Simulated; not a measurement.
# CuS2, a composed functional: a self-consistent calculation at fixed positions

Program: an electronic-structure code (development build), plane waves with its own PAW datasets. The cell is a known structure type with other elements put in, at an estimated volume. It was generated, and needn't be a real material.

## Input

Lengths are in Å, energies in eV and positions fractional. Keys for the starting density, mixing and convergence are left out.

```yaml
crystal:
  lattice:
    - [3.1168604, 0.0, 0.0]
    - [-1.5584302, 2.69928232, 0.0]
    - [-1.5584302, 0.89976044, 6.03400793]
  atoms:
    - { symbol: Cu, position: [0.0, 0.0, 0.0], spin: 1.0 }
    - { symbol: S, position: [0.2516, 0.7484, 0.7548], spin: 0.0 }
    - { symbol: S, position: [0.4151, 0.5849, 0.2453], spin: 0.0 }
kpoints:
  mp_grid: { grid: [4, 4, 2], shift: [0, 0, 0] }
magnetization:
  spin_polarized: true
scf:
  occupations: { method: fermi_dirac }
hamiltonian:
  pseudopotentials: { kind: paw }
  xc:
    exchange: pbe
    correlation: pbe
    exx: { coeff: 0.251, omega: 0.15 }
basis:
  ecutwfc: 420
```

## Result

The hybrid ran on the mesh above. Its free energy and density were then corrected to a 7×7×3 mesh, by adding the change that a PBE run showed between the two meshes.

- Free energy: -8427.4680 eV per cell, -2809.1560 eV per atom (its zero depends on the PAW datasets)
- Valence electrons: 31
- k-points at the start of the run: 14
- Spin: collinear, with every site's spin moment under 0.01 μB

Electrons near each atom are the smooth valence density's integral over a sphere (radii in Å: Cu 1.40, S 1.32). The spheres may overlap, only waves up to 11 Å⁻¹ are summed, and the values aren't ionic charges.

| Atom | Electrons |
|---|---|
| Cu 1 | 19.11 |
| S 2 | 5.16 |
| S 3 | 5.16 |

Long-wave Fourier components of the smooth valence density, as its integral over the cell times exp(-iG·r), in electrons:

| h k l | d, Å | Re | Im |
|---|---|---|---|
| 0 0 1 | 6.034 | 17.9 | 0.00 |
| 0 0 2 | 3.017 | 9.40 | 0.00 |
| 0 1 0 | 2.670 | 12.0 | 3.01 |
| 1 0 0 | 2.670 | 12.0 | -3.01 |
| 1 -1 -1 | 2.670 | 12.0 | 3.02 |
| 0 1 1 | 2.587 | 12.5 | 1.68 |
| 1 0 -1 | 2.587 | 12.5 | -1.68 |
| 1 -1 0 | 2.587 | 12.5 | 1.68 |
| 1 -1 -2 | 2.318 | 13.3 | -1.08 |
| 0 1 -1 | 2.318 | 13.3 | -1.08 |
| 1 0 1 | 2.318 | 13.3 | 1.08 |
| 0 1 2 | 2.164 | 13.0 | -1.56 |
| 1 0 -2 | 2.164 | 13.0 | 1.56 |
| 1 -1 1 | 2.164 | 13.0 | -1.57 |

This state isn't known to be the ground state.
